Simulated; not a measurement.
# Se4Al2Cu2, PBE with spin-orbit coupling: a self-consistent calculation at fixed positions

Program: an electronic-structure code (development build), plane waves with its own PAW datasets. The cell is a known structure type with other elements put in, at an estimated volume. It was generated, and needn't be a real material.

## Input

Lengths are in Å, energies in eV and positions fractional. Keys for the starting density, mixing and convergence are left out.

```yaml
crystal:
  lattice:
    - [0.0, 5.536067, 0.0]
    - [5.536067, 0.0, 0.0]
    - [2.768034, 2.768034, -5.429765]
  atoms:
    - { symbol: Se, position: [0.375, 0.395, 0.75] }
    - { symbol: Se, position: [0.605, 0.125, 0.25] }
    - { symbol: Se, position: [0.875, 0.855, 0.75] }
    - { symbol: Se, position: [0.145, 0.625, 0.25] }
    - { symbol: Al, position: [0.5, 0.5, 0.0] }
    - { symbol: Al, position: [0.25, 0.75, 0.5] }
    - { symbol: Cu, position: [0.0, 0.0, 0.0], spin: 1, spin_axis: [0.41352, 0.41352, -0.81117] }
    - { symbol: Cu, position: [0.75, 0.25, 0.5], spin: 1, spin_axis: [0.41352, 0.41352, -0.81117] }
kpoints:
  mp_grid: { grid: [4, 4, 4], shift: [0.0, 0.0, 0.0] }
magnetization:
  noncollinear: true
  spin_orbit: true
scf:
  occupations: { method: fermi_dirac }
hamiltonian:
  pseudopotentials: { kind: paw_fr }
  xc: pbe
basis:
  ecutwfc: 420
```

## Result

- Free energy: -36207.6089 eV per cell, -4525.9511 eV per atom (its zero depends on the PAW datasets)
- Energy extrapolated to zero smearing: -36207.6089 eV per cell
- Valence electrons: 108
- k-points at the start of the run: 36
- Spin: spinor wavefunctions, with every site's spin moment under 0.01 μB

Electrons near each atom are the smooth valence density's integral over a sphere (radii in Å: Se 1.40, Al 1.40, Cu 1.40). The spheres may overlap, only waves up to 11 Å⁻¹ are summed, and the values aren't ionic charges.

| Atom | Electrons |
|---|---|
| Se 1 | 15.29 |
| Se 2 | 15.29 |
| Se 3 | 15.29 |
| Se 4 | 15.29 |
| Al 5 | 2.51 |
| Al 6 | 2.51 |
| Cu 7 | 18.53 |
| Cu 8 | 18.53 |

Long-wave Fourier components of the smooth valence density, as its integral over the cell times exp(-iG·r), in electrons:

| h k l | d, Å | Re | Im |
|---|---|---|---|
| 0 1 1 | 4.932 | 13.1 | 13.1 |
| 1 0 1 | 4.932 | 13.1 | -13.1 |
| 0 1 0 | 4.932 | 13.1 | -13.1 |
| 1 0 0 | 4.932 | 13.1 | 13.1 |
| 1 1 2 | 3.175 | 31.0 | -44.9 |
| 1 -1 1 | 3.175 | 31.0 | 44.9 |
| 1 -1 -1 | 3.175 | 31.0 | -44.9 |
| 1 1 0 | 3.175 | 31.0 | 44.9 |
| 0 1 2 | 3.030 | 16.2 | -16.2 |
| 1 0 2 | 3.030 | 16.2 | 16.2 |
| 0 1 -1 | 3.030 | 16.2 | 16.2 |
| 1 0 -1 | 3.030 | 16.2 | -16.2 |
| 0 2 1 | 2.768 | -11.9 | 0.00 |
| 2 0 1 | 2.768 | -11.9 | 0.00 |

This state isn't known to be the ground state.
